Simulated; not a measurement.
# TiO3Y, PBE: a self-consistent calculation at fixed positions

Program: an electronic-structure code (development build), plane waves with its own PAW datasets. The cell is a known structure type with other elements put in, at an estimated volume. It was generated, and needn't be a real material.

## Input

Lengths are in Å, energies in eV and positions fractional. Keys for the starting density, mixing and convergence are left out.

```yaml
crystal:
  lattice:
    - [3.97726292, 0.0, 0.0]
    - [0.0, 3.97726292, 0.0]
    - [0.0, 0.0, 3.97726292]
  atoms:
    - { symbol: Ti, position: [0.0, 0.0, 0.0] }
    - { symbol: O, position: [0.5, 0.0, 0.0] }
    - { symbol: O, position: [0.0, 0.5, 0.0] }
    - { symbol: O, position: [0.0, 0.0, 0.5] }
    - { symbol: "Y", position: [0.5, 0.5, 0.5] }
kpoints:
  mp_grid: { grid: [5, 5, 5], shift: [0.0, 0.0, 0.0] }
magnetization:
  spin_polarized: false
scf:
  occupations: { method: fermi_dirac, width: 0.0342 }
hamiltonian:
  pseudopotentials: { kind: paw }
  xc: pbe
basis:
  ecutwfc: 420
```

## Result

- Free energy: -8057.8075 eV per cell, -1611.5615 eV per atom (its zero depends on the PAW datasets)
- Energy extrapolated to zero smearing: -8057.8007 eV per cell
- Valence electrons: 41
- k-points at the start of the run: 10
- Spin: not polarised

Electrons near each atom are the smooth valence density's integral over a sphere (radii in Å: Ti 1.40, O 0.95, Y 1.40). The spheres may overlap, only waves up to 11 Å⁻¹ are summed, and the values aren't ionic charges.

| Atom | Electrons |
|---|---|
| Ti 1 | 11.91 |
| O 2 | 5.69 |
| O 3 | 5.69 |
| O 4 | 5.69 |
| Y 5 | 8.60 |

Long-wave Fourier components of the smooth valence density, as the integral over the cell of the density times exp(-iG·r), in electrons:

| h k l | d, Å | Re | Im |
|---|---|---|---|
| 0 0 1 | 3.977 | 7.13 | 0.00 |
| 0 1 0 | 3.977 | 7.13 | 0.00 |
| 1 0 0 | 3.977 | 7.13 | 0.00 |
| 0 1 1 | 2.812 | 7.37 | 0.00 |
| 0 1 -1 | 2.812 | 7.37 | 0.00 |
| 1 0 1 | 2.812 | 7.37 | 0.00 |
| 1 0 -1 | 2.812 | 7.37 | 0.00 |
| 1 1 0 | 2.812 | 7.37 | 0.00 |
| 1 -1 0 | 2.812 | 7.37 | 0.00 |
| 1 1 1 | 2.296 | -8.76 | 0.00 |
| 1 1 -1 | 2.296 | -8.76 | 0.00 |
| 1 -1 1 | 2.296 | -8.76 | 0.00 |
| 1 -1 -1 | 2.296 | -8.76 | 0.00 |
| 0 0 2 | 1.989 | 16.6 | 0.00 |

This state isn't known to be the ground state.
